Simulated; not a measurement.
# Bi2YIO4, RPBE: a self-consistent calculation at fixed positions

Program: an electronic-structure code (development build), plane waves with its own PAW datasets. The cell is strained, with displaced atoms. It was generated, and needn't be a real material.

## Input

Lengths are in Å, energies in eV and positions fractional. Keys for the starting density, mixing and convergence are left out.

```yaml
crystal:
  lattice:
    - [3.913445, 0.004168, 0.040207]
    - [0.004168, 3.839944, -0.034694]
    - [0.098534, -0.085024, 9.638233]
  atoms:
    - { symbol: Bi, position: [0.513901, 0.483642, 0.73798] }
    - { symbol: Bi, position: [0.475349, 0.481053, 0.256874] }
    - { symbol: "Y", position: [0.000228, 0.980968, 0.995727] }
    - { symbol: I, position: [0.041204, 0.0, 0.492007] }
    - { symbol: O, position: [0.505893, 0.986819, 0.853835] }
    - { symbol: O, position: [0.009842, 0.477315, 0.864605] }
    - { symbol: O, position: [0.523051, 0.000989, 0.159746] }
    - { symbol: O, position: [0.023132, 0.500034, 0.138112] }
kpoints:
  mp_grid: { grid: [5, 5, 2], shift: [0.5, 0.0, 0.5] }
magnetization:
  spin_polarized: false
scf:
  occupations: { method: fermi_dirac, width: 0.0235 }
  lower_state_search: "off"
hamiltonian:
  pseudopotentials: { kind: paw }
  xc: rpbe
basis:
  ecutwfc: 420
```

## Result

- Free energy: -38483.0243 eV per cell, -4810.3780 eV per atom (its zero depends on the PAW datasets)
- Energy extrapolated to zero smearing: -38483.0243 eV per cell
- Valence electrons: 82
- k-points at the start of the run: 25
- Spin: not polarised

Electrons near each atom are the smooth valence density's integral over a sphere (radii in Å: Bi 1.40, Y 1.40, I 1.40, O 0.95). The spheres may overlap, only waves up to 11 Å⁻¹ are summed, and the values aren't ionic charges.

| Atom | Electrons |
|---|---|
| Bi 1 | 12.70 |
| Bi 2 | 12.88 |
| Y 3 | 8.92 |
| I 4 | 15.15 |
| O 5 | 5.72 |
| O 6 | 5.71 |
| O 7 | 5.75 |
| O 8 | 5.72 |

Long-wave Fourier components of the smooth valence density, as the integral over the cell of the density times exp(-iG·r), in electrons:

| h k l | d, Å | Re | Im |
|---|---|---|---|
| 0 0 1 | 9.636 | 6.70 | -0.96 |
| 0 0 2 | 4.818 | -6.14 | 1.42 |
| 1 0 0 | 3.913 | -0.79 | -3.95 |
| 0 1 0 | 3.840 | -0.43 | -1.68 |
| 1 0 1 | 3.651 | -5.14 | 2.57 |
| 1 0 -1 | 3.600 | -0.67 | 3.03 |
| 0 1 -1 | 3.589 | -4.98 | 1.20 |
| 0 1 1 | 3.545 | -4.88 | 0.08 |
| 0 0 3 | 3.212 | -19.0 | 0.39 |
| 1 0 2 | 3.068 | 33.5 | -0.79 |
| 0 1 -2 | 3.029 | 29.1 | 0.29 |
| 1 0 -2 | 3.007 | 31.8 | -3.79 |
| 0 1 2 | 2.977 | 28.9 | 4.32 |
| 1 1 0 | 2.744 | 10.7 | 0.93 |

This state isn't known to be the ground state.
